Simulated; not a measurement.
# ReBr12K4, r2SCAN: a self-consistent calculation at fixed positions

Program: an electronic-structure code (development build), plane waves with its own PAW datasets. The cell is a crystal's, with a point defect. It was generated, and needn't be a real material.

## Input

Lengths are in Å, energies in eV and positions fractional. Keys for the starting density, mixing and convergence are left out.

```yaml
crystal:
  lattice:
    - [-5.273934, 10.577388, 5.309775]
    - [5.360049, 0.02299, 5.349909]
    - [5.396323, 5.356531, -0.013284]
  atoms:
    - { symbol: Re, position: [0.987023, 0.968616, 0.033385] }
    - { symbol: Br, position: [0.377412, 0.619982, 0.214451] }
    - { symbol: Br, position: [0.898604, 0.104162, 0.246854] }
    - { symbol: Br, position: [0.11657, 0.869134, 0.236275] }
    - { symbol: Br, position: [0.623411, 0.373348, 0.236663] }
    - { symbol: Br, position: [0.107192, 0.876792, 0.770951] }
    - { symbol: Br, position: [0.625447, 0.380078, 0.768352] }
    - { symbol: Br, position: [0.38813, 0.640084, 0.769038] }
    - { symbol: Br, position: [0.861527, 0.141283, 0.786378] }
    - { symbol: Br, position: [0.117765, 0.349036, 0.76433] }
    - { symbol: Br, position: [0.624812, 0.858583, 0.735144] }
    - { symbol: Br, position: [0.366458, 0.149528, 0.250327] }
    - { symbol: Br, position: [0.871399, 0.630308, 0.225869] }
    - { symbol: K, position: [0.135187, 0.402285, 0.257802] }
    - { symbol: K, position: [0.618933, 0.893618, 0.245744] }
    - { symbol: K, position: [0.377699, 0.12298, 0.745] }
    - { symbol: K, position: [0.869415, 0.629855, 0.770214] }
kpoints:
  mp_grid: { grid: [2, 3, 3], shift: [0.0, 0.0, 0.5] }
magnetization:
  spin_polarized: false
scf:
  occupations: { method: gaussian, width: 0.0813 }
  lower_state_search: "off"
hamiltonian:
  pseudopotentials: { kind: paw }
  xc: r2scan
basis:
  ecutwfc: 500
```

## Result

- Free energy: -50578.6048 eV per cell, -2975.2120 eV per atom (its zero depends on the PAW datasets)
- Energy extrapolated to zero smearing: -50578.5404 eV per cell
- Valence electrons: 135
- k-points at the start of the run: 10
- Spin: not polarised

Electrons near each atom are the smooth valence density's integral over a sphere (radii in Å: Re 1.40, Br 1.40, K 1.40). The spheres may overlap, only waves up to 11 Å⁻¹ are summed, and the values aren't ionic charges.

| Atom | Electrons |
|---|---|
| Re 1 | 13.42 |
| Br 2 | 5.89 |
| Br 3 | 6.16 |
| Br 4 | 6.11 |
| Br 5 | 5.90 |
| Br 6 | 6.08 |
| Br 7 | 5.89 |
| Br 8 | 5.87 |
| Br 9 | 6.04 |
| Br 10 | 6.05 |
| Br 11 | 5.89 |
| Br 12 | 5.90 |
| Br 13 | 6.10 |
| K 14 | 7.78 |
| K 15 | 7.77 |
| K 16 | 7.77 |
| K 17 | 7.78 |

Long-wave Fourier components of the smooth valence density, as its integral over the cell times exp(-iG·r), in electrons:

| h k l | d, Å | Re | Im |
|---|---|---|---|
| 1 0 0 | 12.240 | 13.9 | 1.79 |
| 0 1 1 | 6.479 | 10.8 | 1.99 |
| 1 0 1 | 6.456 | 11.5 | -1.29 |
| 0 1 0 | 6.450 | 12.3 | 2.89 |
| 0 0 1 | 6.207 | 19.5 | -2.58 |
| 1 1 1 | 6.186 | 23.1 | 0.47 |
| 1 -1 0 | 6.151 | 15.2 | -1.76 |
| 2 0 0 | 6.120 | 15.1 | 1.68 |
| 1 -1 -1 | 5.356 | 5.22 | 0.51 |
| 1 1 0 | 5.346 | 4.75 | 4.38 |
| 2 0 1 | 5.316 | 4.91 | 2.18 |
| 1 0 -1 | 4.922 | 14.8 | 4.65 |
| 2 1 1 | 4.891 | 8.96 | -2.66 |
| 2 -1 0 | 4.869 | 14.0 | -2.05 |

This state isn't known to be the ground state.
